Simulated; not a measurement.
# Bi2Ba2Ag2, a composed functional: a self-consistent calculation at fixed positions

Program: an electronic-structure code (development build), plane waves with its own PAW datasets. The cell matches entry 1509219 of the Crystallography Open Database, at 1.032 times its volume per atom.

## Input

Lengths are in Å, energies in eV and positions fractional. Keys for the starting density, mixing and convergence are left out.

```yaml
crystal:
  lattice:
    - [5.00614173, 0.0, 0.0]
    - [-2.50307087, 4.33544205, 0.0]
    - [0.0, 0.0, 9.24412927]
  atoms:
    - { symbol: Bi, position: [0.3333, 0.6667, 0.75] }
    - { symbol: Bi, position: [0.6666, 0.3333, 0.25] }
    - { symbol: Ba, position: [0.3333, 0.6667, 0.25] }
    - { symbol: Ba, position: [0.6666, 0.3333, 0.75] }
    - { symbol: Ag, position: [0.0, 0.0, 0.0] }
    - { symbol: Ag, position: [0.0, 0.0, 0.5] }
kpoints:
  mp_grid: { grid: [4, 4, 2], shift: [0.0, 0.0, 0.0] }
magnetization:
  spin_polarized: false
scf:
  occupations: { method: fermi_dirac }
  lower_state_search: "off"
hamiltonian:
  pseudopotentials: { kind: paw }
  xc: { exchange: r2scan, correlation: pbe }
basis:
  ecutwfc: 500
```

## Result

- Free energy: -51950.7740 eV per cell, -8658.4623 eV per atom (its zero depends on the PAW datasets)
- Energy extrapolated to zero smearing: -51950.7371 eV per cell
- Valence electrons: 88
- k-points at the start of the run: 14
- Spin: not polarised

Electrons near each atom are the smooth valence density's integral over a sphere (radii in Å: Bi 1.40, Ba 1.40, Ag 1.40). The spheres may overlap, only waves up to 11 Å⁻¹ are summed, and the values aren't ionic charges.

| Atom | Electrons |
|---|---|
| Bi 1 | 13.06 |
| Bi 2 | 13.06 |
| Ba 3 | 7.57 |
| Ba 4 | 7.57 |
| Ag 5 | 17.86 |
| Ag 6 | 17.86 |

Long-wave Fourier components of the smooth valence density, as its integral over the cell times exp(-iG·r), in electrons:

| h k l | d, Å | Re | Im |
|---|---|---|---|
| 0 0 2 | 4.622 | -3.11 | 0.00 |
| 1 0 0 | 4.335 | 14.5 | -0.01 |
| 1 -1 0 | 4.335 | 14.5 | -0.01 |
| 0 1 0 | 4.335 | 14.5 | 0.00 |
| 1 0 1 | 3.925 | 8.79 | 0.00 |
| 1 0 -1 | 3.925 | -8.79 | 0.00 |
| 1 -1 1 | 3.925 | -8.79 | 0.00 |
| 1 -1 -1 | 3.925 | 8.79 | 0.00 |
| 0 1 1 | 3.925 | -8.79 | 0.00 |
| 0 1 -1 | 3.925 | 8.79 | 0.00 |
| 1 0 2 | 3.162 | 38.3 | 0.00 |
| 1 0 -2 | 3.162 | 38.3 | 0.00 |
| 1 -1 2 | 3.162 | 38.3 | 0.00 |
| 1 -1 -2 | 3.162 | 38.3 | 0.00 |

This state isn't known to be the ground state.
